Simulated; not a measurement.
# Cu2Te2, PBE: a self-consistent calculation at fixed positions

Program: an electronic-structure code (development build), plane waves with its own PAW datasets. The cell is a known structure type with other elements put in, at an estimated volume. It was generated, and needn't be a real material.

## Input

Lengths are in Å, energies in eV and positions fractional. Keys for the starting density, mixing and convergence are left out.

```yaml
crystal:
  lattice:
    - [5.79369877, 2.89684939, 2.89684939]
    - [2.89684939, 5.79369877, 2.89684939]
    - [2.89684939, 2.89684939, 5.79369877]
  atoms:
    - { symbol: Cu, position: [0.0, 0.0, 0.0], spin: 1.0 }
    - { symbol: Cu, position: [0.5, 0.5, 0.5], spin: 1.0 }
    - { symbol: Te, position: [0.25, 0.25, 0.25] }
    - { symbol: Te, position: [0.75, 0.75, 0.75] }
kpoints:
  mp_grid: { grid: [5, 5, 5], shift: [0.0, 0.0, 0.0] }
magnetization:
  spin_polarized: true
scf:
  occupations: { method: fermi_dirac }
hamiltonian:
  pseudopotentials: { kind: paw }
  xc: pbe
basis:
  ecutwfc: 420
```

## Result

- Free energy: -27209.7988 eV per cell, -6802.4497 eV per atom (its zero depends on the PAW datasets)
- Energy extrapolated to zero smearing: -27209.7637 eV per cell
- Valence electrons: 70
- k-points at the start of the run: 19
- Spin: collinear, with every site's spin moment under 0.01 μB

Electrons near each atom are the smooth valence density's integral over a sphere (radii in Å: Cu 1.40, Te 1.40). The spheres may overlap, only waves up to 11 Å⁻¹ are summed, and the values aren't ionic charges.

| Atom | Electrons |
|---|---|
| Cu 1 | 18.14 |
| Cu 2 | 18.14 |
| Te 3 | 13.91 |
| Te 4 | 13.91 |

Long-wave Fourier components of the smooth valence density, as the integral over the cell of the density times exp(-iG·r), in electrons:

| h k l | d, Å | Re | Im |
|---|---|---|---|
| 2 2 2 | 3.345 | 9.96 | 0.00 |
| 0 1 1 | 3.345 | 9.97 | 0.00 |
| 1 0 1 | 3.345 | 9.97 | 0.00 |
| 1 1 0 | 3.345 | 9.97 | 0.00 |
| 2 1 1 | 2.897 | 46.6 | 0.00 |
| 1 1 2 | 2.897 | 46.6 | 0.00 |
| 1 2 1 | 2.897 | 46.6 | 0.00 |
| 3 2 3 | 2.048 | 35.6 | 0.00 |
| 3 3 2 | 2.048 | 35.6 | 0.00 |
| 2 3 3 | 2.048 | 35.6 | 0.00 |
| 0 1 -1 | 2.048 | 35.6 | 0.00 |
| 1 0 -1 | 2.048 | 35.6 | 0.00 |
| 1 -1 0 | 2.048 | 35.6 | 0.00 |
| 3 3 4 | 1.747 | 10.4 | 0.00 |

This state isn't known to be the ground state.
